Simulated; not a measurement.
# NClH4, PBE: a self-consistent calculation at fixed positions

Program: an electronic-structure code (development build), plane waves with its own PAW datasets. The cell is a known structure type with other elements put in, at an estimated volume. It was generated, and needn't be a real material.

## Input

Lengths are in Å, energies in eV and positions fractional. Keys for the starting density, mixing and convergence are left out.

```yaml
crystal:
  lattice:
    - [3.954143, 0.0, 0.0]
    - [0.0, 3.954143, 0.0]
    - [0.0, 0.0, 3.954143]
  atoms:
    - { symbol: "N", position: [0.0, 0.0, 0.0] }
    - { symbol: Cl, position: [0.5, 0.5, 0.5] }
    - { symbol: H, position: [0.148, 0.148, 0.148] }
    - { symbol: H, position: [0.148, 0.852, 0.852] }
    - { symbol: H, position: [0.852, 0.852, 0.148] }
    - { symbol: H, position: [0.852, 0.148, 0.852] }
kpoints:
  mp_grid: { grid: [5, 5, 5], shift: [0.5, 0.5, 0.5] }
magnetization:
  spin_polarized: false
scf:
  occupations: { method: fermi_dirac }
  lower_state_search: "off"
hamiltonian:
  pseudopotentials: { kind: paw }
  xc: pbe
basis:
  ecutwfc: 420
```

## Result

- Free energy: -1530.5216 eV per cell, -255.0869 eV per atom (its zero depends on the PAW datasets)
- Energy extrapolated to zero smearing: -1530.5216 eV per cell
- Valence electrons: 16
- k-points at the start of the run: 10
- Spin: not polarised

Electrons near each atom are the smooth valence density's integral over a sphere (radii in Å: N 1.02, Cl 1.28, H 0.66). The spheres may overlap, only waves up to 11 Å⁻¹ are summed, and the values aren't ionic charges.

| Atom | Electrons |
|---|---|
| N 1 | 5.71 |
| Cl 2 | 6.20 |
| H 3 | 0.95 |
| H 4 | 0.95 |
| H 5 | 0.95 |
| H 6 | 0.95 |

Long-wave Fourier components of the smooth valence density, as its integral over the cell times exp(-iG·r), in electrons:

| h k l | d, Å | Re | Im |
|---|---|---|---|
| 0 0 1 | 3.954 | 0.74 | 0.00 |
| 0 1 0 | 3.954 | 0.74 | 0.00 |
| 1 0 0 | 3.954 | 0.74 | 0.00 |
| 0 1 1 | 2.796 | 7.20 | 0.00 |
| 0 1 -1 | 2.796 | 7.20 | 0.00 |
| 1 0 1 | 2.796 | 7.20 | 0.00 |
| 1 0 -1 | 2.796 | 7.20 | 0.00 |
| 1 1 0 | 2.796 | 7.20 | 0.00 |
| 1 -1 0 | 2.796 | 7.20 | 0.00 |
| 1 1 1 | 2.283 | 1.02 | 0.82 |
| 1 1 -1 | 2.283 | 1.02 | -0.82 |
| 1 -1 1 | 2.283 | 1.02 | -0.82 |
| 1 -1 -1 | 2.283 | 1.02 | 0.82 |
| 0 0 2 | 1.977 | 3.13 | 0.00 |

This state isn't known to be the ground state.
